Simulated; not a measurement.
# Pd4Co4O8, PBE: a self-consistent calculation at fixed positions

Program: an electronic-structure code (development build), plane waves with its own PAW datasets. The cell is strained, with displaced atoms. It was generated, and needn't be a real material.

## Input

Lengths are in Å, energies in eV and positions fractional. Keys for the starting density, mixing and convergence are left out.

```yaml
crystal:
  lattice:
    - [2.815847, 4.754893, -0.004479]
    - [-2.743486, 4.713116, 0.021667]
    - [1.368477, 0.80984, 5.834614]
  atoms:
    - { symbol: Pd, position: [0.974044, 0.976091, 0.98902] }
    - { symbol: Pd, position: [0.978067, 0.49967, 0.964219] }
    - { symbol: Pd, position: [0.483737, 0.018451, 0.999164] }
    - { symbol: Pd, position: [0.490923, 0.497491, 0.008629] }
    - { symbol: Co, position: [0.994301, 0.283661, 0.492998] }
    - { symbol: Co, position: [0.053579, 0.696322, 0.476843] }
    - { symbol: Co, position: [0.475279, 0.248467, 0.476153] }
    - { symbol: Co, position: [0.5198, 0.730409, 0.49865] }
    - { symbol: O, position: [0.362154, 0.077574, 0.322463] }
    - { symbol: O, position: [0.388761, 0.540508, 0.324822] }
    - { symbol: O, position: [0.902422, 0.027758, 0.363831] }
    - { symbol: O, position: [0.89465, 0.533957, 0.312288] }
    - { symbol: O, position: [0.142877, 0.449505, 0.656833] }
    - { symbol: O, position: [0.09557, 0.966856, 0.631776] }
    - { symbol: O, position: [0.608783, 0.451701, 0.696742] }
    - { symbol: O, position: [0.623921, 0.961826, 0.666982] }
kpoints:
  mp_grid: { grid: [4, 4, 3], shift: [0.0, 0.0, 0.0] }
magnetization:
  spin_polarized: false
scf:
  occupations: { method: fermi_dirac }
  lower_state_search: "off"
hamiltonian:
  pseudopotentials: { kind: paw }
  xc: pbe
basis:
  ecutwfc: 420
```

## Result

- Free energy: -52921.5057 eV per cell, -3307.5941 eV per atom (its zero depends on the PAW datasets)
- Energy extrapolated to zero smearing: -52921.3722 eV per cell
- Valence electrons: 188
- k-points at the start of the run: 26
- Spin: not polarised

Electrons near each atom are the smooth valence density's integral over a sphere (radii in Å: Pd 1.40, Co 1.39, O 0.95). The spheres may overlap, only waves up to 11 Å⁻¹ are summed, and the values aren't ionic charges.

| Atom | Electrons |
|---|---|
| Pd 1 | 17.33 |
| Pd 2 | 17.76 |
| Pd 3 | 17.74 |
| Pd 4 | 18.03 |
| Co 5 | 18.99 |
| Co 6 | 19.48 |
| Co 7 | 19.06 |
| Co 8 | 17.72 |
| O 9 | 5.88 |
| O 10 | 6.04 |
| O 11 | 5.71 |
| O 12 | 5.84 |
| O 13 | 6.05 |
| O 14 | 5.73 |
| O 15 | 5.78 |
| O 16 | 5.70 |

Long-wave Fourier components of the smooth valence density, as its integral over the cell times exp(-iG·r), in electrons:

| h k l | d, Å | Re | Im |
|---|---|---|---|
| 0 0 1 | 5.840 | -20.4 | -1.93 |
| 0 1 0 | 4.725 | -9.93 | -2.19 |
| 1 1 0 | 4.689 | -4.86 | 5.69 |
| 1 0 0 | 4.660 | 0.06 | -3.82 |
| 1 0 1 | 4.215 | -6.17 | 10.7 |
| 1 1 1 | 3.929 | 5.07 | 1.23 |
| 0 1 -1 | 3.921 | 7.07 | 1.46 |
| 0 1 1 | 3.467 | 5.74 | 1.41 |
| 1 1 -1 | 3.433 | 0.92 | 2.93 |
| 1 0 -1 | 3.253 | 1.01 | 4.73 |
| 0 0 2 | 2.920 | 76.2 | 13.4 |
| 1 0 2 | 2.827 | 1.75 | 4.72 |
| 1 2 0 | 2.727 | 0.09 | 12.2 |
| 1 -1 0 | 2.710 | -2.03 | -1.10 |

This state isn't known to be the ground state.
